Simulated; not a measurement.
# Pd3BPr, a composed functional: a self-consistent calculation at fixed positions

Program: an electronic-structure code (development build), plane waves with its own PAW datasets. The cell is a known structure type with other elements put in, at an estimated volume. It was generated, and needn't be a real material.

## Input

Lengths are in Å, energies in eV and positions fractional. Keys for the starting density, mixing and convergence are left out.

```yaml
crystal:
  lattice:
    - [3.971482, 0.0, 0.0]
    - [0.0, 3.971482, 0.0]
    - [0.0, 0.0, 5.031206]
  atoms:
    - { symbol: Pd, position: [0.0, 0.5, 0.5] }
    - { symbol: Pd, position: [0.5, 0.0, 0.5] }
    - { symbol: B, position: [0.5, 0.5, 0.665] }
    - { symbol: Pr, position: [0.0, 0.0, 0.0] }
    - { symbol: Pd, position: [0.5, 0.5, 0.1076] }
kpoints:
  mp_grid: { grid: [3, 3, 2], shift: [0, 0, 0] }
magnetization:
  spin_polarized: false
scf:
  occupations: { method: fermi_dirac, width: 0.0117 }
hamiltonian:
  pseudopotentials: { kind: paw }
  xc:
    exchange: hjs_pbesol
    correlation: pbesol
    exx: { coeff: 0.162, omega: 0.179 }
basis:
  ecutwfc: 420
```

## Result

The hybrid ran on the mesh above. Its free energy and density were then corrected to a 5×5×4 mesh, by adding the change that a PBEsol run showed between the two meshes.

- Free energy: -27774.4173 eV per cell, -5554.8835 eV per atom (its zero depends on the PAW datasets)
- Valence electrons: 70
- k-points at the start of the run: 6
- Spin: not polarised

Electrons near each atom are the smooth valence density's integral over a sphere (radii in Å: Pd 1.40, B 1.15, Pr 1.40). The spheres may overlap, only waves up to 11 Å⁻¹ are summed, and the values aren't ionic charges.

| Atom | Electrons |
|---|---|
| Pd 1 | 17.57 |
| Pd 2 | 17.57 |
| B 3 | 2.92 |
| Pr 4 | 10.44 |
| Pd 5 | 17.57 |

Long-wave Fourier components of the smooth valence density, as its integral over the cell times exp(-iG·r), in electrons:

| h k l | d, Å | Re | Im |
|---|---|---|---|
| 0 0 1 | 5.031 | -10.5 | -7.59 |
| 0 1 0 | 3.971 | -8.08 | 0.00 |
| 1 0 0 | 3.971 | -8.08 | 0.00 |
| 0 1 1 | 3.117 | -2.87 | 6.25 |
| 0 1 -1 | 3.117 | -2.87 | -6.25 |
| 1 0 1 | 3.117 | -2.87 | 6.25 |
| 1 0 -1 | 3.117 | -2.87 | -6.25 |
| 1 1 0 | 2.808 | -4.76 | 0.00 |
| 1 -1 0 | 2.808 | -4.76 | 0.00 |
| 0 0 2 | 2.516 | 25.6 | -10.5 |
| 1 1 1 | 2.452 | 30.3 | -5.27 |
| 1 1 -1 | 2.452 | 30.3 | 5.27 |
| 1 -1 1 | 2.452 | 30.3 | -5.27 |
| 1 -1 -1 | 2.452 | 30.3 | 5.27 |

A later search on this cell and these settings reached a state 70 meV per atom lower, so the state above isn't the ground state.
